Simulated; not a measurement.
# S4Na3Ta, PBEsol with spin-orbit coupling: a self-consistent calculation at fixed positions

Program: an electronic-structure code (development build), plane waves with its own PAW datasets. The cell is a known structure type with other elements put in, at an estimated volume. It was generated, and needn't be a real material.

## Input

Lengths are in Å, energies in eV and positions fractional. Keys for the starting density, mixing and convergence are left out.

```yaml
crystal:
  lattice:
    - [-3.721328, 3.721328, 3.721328]
    - [3.721328, -3.721328, 3.721328]
    - [3.721328, 3.721328, -3.721328]
  atoms:
    - { symbol: S, position: [0.36, 0.36, 0.36] }
    - { symbol: S, position: [0.64, 0.0, 0.0] }
    - { symbol: S, position: [0.0, 0.0, 0.64] }
    - { symbol: S, position: [0.0, 0.64, 0.0] }
    - { symbol: Na, position: [0.0, 0.5, 0.5] }
    - { symbol: Na, position: [0.5, 0.0, 0.5] }
    - { symbol: Na, position: [0.5, 0.5, 0.0] }
    - { symbol: Ta, position: [0.0, 0.0, 0.0] }
kpoints:
  mp_grid: { grid: [4, 4, 4], shift: [0.5, 0.5, 0.5] }
magnetization:
  noncollinear: true
  spin_orbit: true
scf:
  occupations: { method: cold, width: 0.1671 }
hamiltonian:
  pseudopotentials: { kind: paw_fr }
  xc: pbesol
basis:
  ecutwfc: 420
```

## Result

- Free energy: -17804.4085 eV per cell, -2225.5511 eV per atom (its zero depends on the PAW datasets)
- Energy extrapolated to zero smearing: -17804.4085 eV per cell
- Valence electrons: 64
- k-points at the start of the run: 6
- Spin: spinor wavefunctions, with every site's spin moment under 0.01 μB

Electrons near each atom are the smooth valence density's integral over a sphere (radii in Å: S 1.32, Na 1.40, Ta 1.40). The spheres may overlap, only waves up to 11 Å⁻¹ are summed, and the values aren't ionic charges.

| Atom | Electrons |
|---|---|
| S 1 | 5.33 |
| S 2 | 5.33 |
| S 3 | 5.33 |
| S 4 | 5.33 |
| Na 5 | 8.15 |
| Na 6 | 8.15 |
| Na 7 | 8.15 |
| Ta 8 | 11.35 |

Long-wave Fourier components of the smooth valence density, as its integral over the cell times exp(-iG·r), in electrons:

| h k l | d, Å | Re | Im |
|---|---|---|---|
| 0 0 1 | 5.263 | 5.62 | 0.00 |
| 0 1 0 | 5.263 | 5.62 | 0.00 |
| 0 1 -1 | 5.263 | 5.62 | 0.00 |
| 1 0 0 | 5.263 | 5.62 | 0.00 |
| 1 0 -1 | 5.263 | 5.62 | 0.00 |
| 1 -1 0 | 5.263 | 5.62 | 0.00 |
| 1 1 -1 | 3.721 | 20.3 | 0.00 |
| 1 -1 1 | 3.721 | 20.3 | 0.00 |
| 1 -1 -1 | 3.721 | 20.3 | 0.00 |
| 1 0 -2 | 3.038 | -1.44 | 6.88 |
| 1 -2 0 | 3.038 | -1.44 | 6.88 |
| 2 0 -1 | 3.038 | -1.44 | -6.88 |
| 2 -1 0 | 3.038 | -1.44 | -6.88 |
| 2 -1 -1 | 3.038 | -1.44 | -6.88 |

This state isn't known to be the ground state.
